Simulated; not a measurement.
# Sb2I6, a composed functional: a self-consistent calculation at fixed positions

Program: an electronic-structure code (development build), plane waves with its own PAW datasets. The cell is a known structure type with other elements put in, at an estimated volume. It was generated, and needn't be a real material.

## Input

Lengths are in Å, energies in eV and positions fractional. Keys for the starting density, mixing and convergence are left out.

```yaml
crystal:
  lattice:
    - [3.763403, 6.518399, 0.0]
    - [-3.763403, 6.518399, 0.0]
    - [0.0, -4.345599, 6.915929]
  atoms:
    - { symbol: Sb, position: [0.1667, 0.1667, 0.5001] }
    - { symbol: Sb, position: [0.8333, 0.8333, 0.4999] }
    - { symbol: I, position: [0.422, 0.0785, 0.2415] }
    - { symbol: I, position: [0.741, 0.422, 0.2415] }
    - { symbol: I, position: [0.0785, 0.741, 0.2415] }
    - { symbol: I, position: [0.578, 0.9215, 0.7585] }
    - { symbol: I, position: [0.259, 0.578, 0.7585] }
    - { symbol: I, position: [0.9215, 0.259, 0.7585] }
kpoints:
  mp_grid: { grid: [3, 3, 3], shift: [0.0, 0.0, 0.0] }
magnetization:
  spin_polarized: false
scf:
  occupations: { method: fermi_dirac }
  lower_state_search: "off"
hamiltonian:
  pseudopotentials: { kind: paw }
  xc: { exchange: { pbe: 0.62, rpw86: 0.38 }, correlation: pbesol }
basis:
  ecutwfc: 420
```

## Result

- Free energy: -58288.3014 eV per cell, -7286.0377 eV per atom (its zero depends on the PAW datasets)
- Energy extrapolated to zero smearing: -58288.3013 eV per cell
- Valence electrons: 132
- k-points at the start of the run: 6
- Spin: not polarised

Electrons near each atom are the smooth valence density's integral over a sphere (radii in Å: Sb 1.40, I 1.40). The spheres may overlap, only waves up to 11 Å⁻¹ are summed, and the values aren't ionic charges.

| Atom | Electrons |
|---|---|
| Sb 1 | 12.78 |
| Sb 2 | 12.78 |
| I 3 | 15.03 |
| I 4 | 15.03 |
| I 5 | 15.03 |
| I 6 | 15.03 |
| I 7 | 15.03 |
| I 8 | 15.03 |

Long-wave Fourier components of the smooth valence density, as its integral over the cell times exp(-iG·r), in electrons:

| h k l | d, Å | Re | Im |
|---|---|---|---|
| 0 0 1 | 6.916 | -21.4 | 0.00 |
| 0 1 0 | 6.219 | 11.0 | 0.00 |
| 1 0 0 | 6.219 | 11.0 | 0.00 |
| 1 1 -1 | 6.219 | 11.0 | 0.00 |
| 0 1 -1 | 5.519 | -13.8 | 0.00 |
| 1 0 -1 | 5.519 | -13.8 | 0.00 |
| 1 1 0 | 5.519 | -13.8 | 0.00 |
| 1 1 -2 | 4.059 | -9.29 | 0.00 |
| 0 1 1 | 4.059 | -9.29 | 0.00 |
| 1 0 1 | 4.059 | -9.29 | 0.00 |
| 1 -1 0 | 3.763 | -15.2 | 0.00 |
| 1 2 -1 | 3.763 | -15.2 | 0.00 |
| 2 1 -1 | 3.763 | -15.2 | 0.00 |
| 0 1 -2 | 3.501 | 10.9 | 0.00 |

This state isn't known to be the ground state.
